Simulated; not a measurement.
# Fe2O6La2, r2SCAN +U: a self-consistent calculation at fixed positions

Program: an electronic-structure code (development build), plane waves with its own PAW datasets. The cell is a known structure type with other elements put in, at an estimated volume. It was generated, and needn't be a real material.

## Input

Lengths are in Å, energies in eV and positions fractional. Keys for the starting density, mixing and convergence are left out.

```yaml
crystal:
  lattice:
    - [3.96367756, 0.0, 0.0]
    - [0.0, 3.96367756, 0.0]
    - [0.0, 0.0, 7.92735512]
  atoms:
    - { symbol: Fe, position: [0.0, 0.0, 0.0], spin: 5.0 }
    - { symbol: Fe, position: [0.0, 0.0, 0.5], spin: -5.0 }
    - { symbol: O, position: [0.5, 0.0, 0.0] }
    - { symbol: O, position: [0.5, 0.0, 0.5] }
    - { symbol: O, position: [0.0, 0.5, 0.0] }
    - { symbol: O, position: [0.0, 0.5, 0.5] }
    - { symbol: O, position: [0.0, 0.0, 0.25] }
    - { symbol: O, position: [0.0, 0.0, 0.75] }
    - { symbol: La, position: [0.5, 0.5, 0.25] }
    - { symbol: La, position: [0.5, 0.5, 0.75] }
kpoints:
  mp_grid: { grid: [5, 5, 3], shift: [0.0, 0.0, 0.5] }
magnetization:
  spin_polarized: true
scf:
  occupations: { method: fermi_dirac }
hamiltonian:
  pseudopotentials: { kind: paw }
  xc: r2scan
  hubbard:
    projectors: all-electron-ortho-atomic
    sites: [{ species: Fe, l: d, u_eff: 4.36 }]
basis:
  ecutwfc: 500
```

## Result

- Free energy: -24920.7045 eV per cell, -2492.0704 eV per atom (its zero depends on the PAW datasets)
- Energy extrapolated to zero smearing: -24920.7045 eV per cell
- Valence electrons: 90
- k-points at the start of the run: 12
- Spin: collinear
- Total spin moment of the cell: about 0.0 μB

Electrons near each atom are the smooth valence density's integral over a sphere (radii in Å: Fe 1.40, O 0.95, La 1.40). The spheres may overlap, only waves up to 11 Å⁻¹ are summed, and the values aren't ionic charges. The spin moments are the program's own, from other spheres that don't overlap.

| Atom | Electrons | Spin moment, μB |
|---|---|---|
| Fe 1 | 16.04 | 4.04 |
| Fe 2 | 16.04 | -4.04 |
| O 3 | 5.75 | 0.17 |
| O 4 | 5.75 | -0.17 |
| O 5 | 5.75 | 0.17 |
| O 6 | 5.75 | -0.17 |
| O 7 | 5.75 | 0.00 |
| O 8 | 5.75 | 0.00 |
| La 9 | 8.00 | 0.00 |
| La 10 | 8.00 | 0.00 |

Long-wave Fourier components of the smooth valence density, as the integral over the cell of the density times exp(-iG·r), in electrons:

| h k l | d, Å | Re | Im |
|---|---|---|---|
| 0 0 2 | 3.964 | 24.1 | 0.00 |
| 0 1 0 | 3.964 | 24.1 | 0.00 |
| 1 0 0 | 3.964 | 24.1 | 0.00 |
| 0 1 2 | 2.803 | 19.7 | 0.00 |
| 0 1 -2 | 2.803 | 19.7 | 0.00 |
| 1 0 2 | 2.803 | 19.7 | 0.00 |
| 1 0 -2 | 2.803 | 19.7 | 0.00 |
| 1 1 0 | 2.803 | 19.7 | 0.00 |
| 1 -1 0 | 2.803 | 19.7 | 0.00 |
| 1 1 2 | 2.288 | -7.51 | 0.00 |
| 1 1 -2 | 2.288 | -7.51 | 0.00 |
| 1 -1 2 | 2.288 | -7.51 | 0.00 |
| 1 -1 -2 | 2.288 | -7.51 | 0.00 |
| 0 0 4 | 1.982 | 37.2 | 0.00 |

This state isn't known to be the ground state.
